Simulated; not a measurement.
# Sr2In4As4, a composed functional: a self-consistent calculation at fixed positions

Program: an electronic-structure code (development build), plane waves with its own PAW datasets. The cell is a slab in vacuum. It was generated, and needn't be a real material.

## Input

Lengths are in Å, energies in eV and positions fractional. Keys for the starting density, mixing and convergence are left out.

```yaml
crystal:
  lattice:
    - [18.21585, 0.0, 0.0]
    - [-0.033972, -4.116979, 0.0]
    - [0.0, 0.0, 15.744372]
  atoms:
    - { symbol: Sr, position: [0.494738, 0.215906, 0.1109] }
    - { symbol: Sr, position: [0.008712, 0.328395, 0.12453] }
    - { symbol: In, position: [0.323778, 0.677039, 0.0345] }
    - { symbol: In, position: [0.834335, 0.78574, 0.183768] }
    - { symbol: In, position: [0.171096, 0.774818, 0.052077] }
    - { symbol: In, position: [0.674126, 0.746119, 0.200055] }
    - { symbol: As, position: [0.397853, 0.716745, 0.204382] }
    - { symbol: As, position: [0.875882, 0.721899, 0.042619] }
    - { symbol: As, position: [0.122149, 0.722388, 0.193906] }
    - { symbol: As, position: [0.620247, 0.740677, 0.037181] }
kpoints:
  mp_grid: { grid: [1, 5, 1], shift: [0.0, 0.0, 0.0] }
magnetization:
  spin_polarized: false
scf:
  occupations: { method: fermi_dirac }
  lower_state_search: "off"
hamiltonian:
  pseudopotentials: { kind: paw }
  xc:
    exchange: { pbe: { weight: 1.0, kappa: 1.123, mu: 0.1184 } }
    correlation: lda
basis:
  ecutwfc: 420
```

## Result

- Free energy: -48693.4019 eV per cell, -4869.3402 eV per atom (its zero depends on the PAW datasets)
- Energy extrapolated to zero smearing: -48693.2319 eV per cell
- Valence electrons: 132
- k-points at the start of the run: 3
- Spin: not polarised

Electrons near each atom are the smooth valence density's integral over a sphere (radii in Å: Sr 1.40, In 1.40, As 1.40). The spheres may overlap, only waves up to 11 Å⁻¹ are summed, and the values aren't ionic charges.

| Atom | Electrons |
|---|---|
| Sr 1 | 8.02 |
| Sr 2 | 8.03 |
| In 3 | 11.33 |
| In 4 | 11.52 |
| In 5 | 11.51 |
| In 6 | 11.34 |
| As 7 | 13.75 |
| As 8 | 13.92 |
| As 9 | 13.99 |
| As 10 | 13.75 |

Long-wave Fourier components of the smooth valence density, as the integral over the cell of the density times exp(-iG·r), in electrons:

| h k l | d, Å | Re | Im |
|---|---|---|---|
| 1 0 0 | 18.215 | -0.54 | 0.27 |
| 0 0 1 | 15.744 | 85.4 | -78.7 |
| 1 0 1 | 11.912 | 1.23 | -0.78 |
| 1 0 -1 | 11.912 | -0.43 | 0.23 |
| 2 0 0 | 9.108 | -3.70 | -0.69 |
| 2 0 1 | 7.884 | -3.61 | -0.94 |
| 2 0 -1 | 7.884 | -1.76 | 0.26 |
| 0 0 2 | 7.872 | 6.24 | -75.0 |
| 1 0 2 | 7.226 | 0.45 | -4.51 |
| 1 0 -2 | 7.226 | -0.81 | 2.36 |
| 3 0 0 | 6.072 | -5.51 | -3.13 |
| 2 0 2 | 5.956 | -4.65 | -3.59 |
| 2 0 -2 | 5.956 | -2.00 | 4.62 |
| 3 0 1 | 5.665 | -22.2 | 18.1 |

This state isn't known to be the ground state.
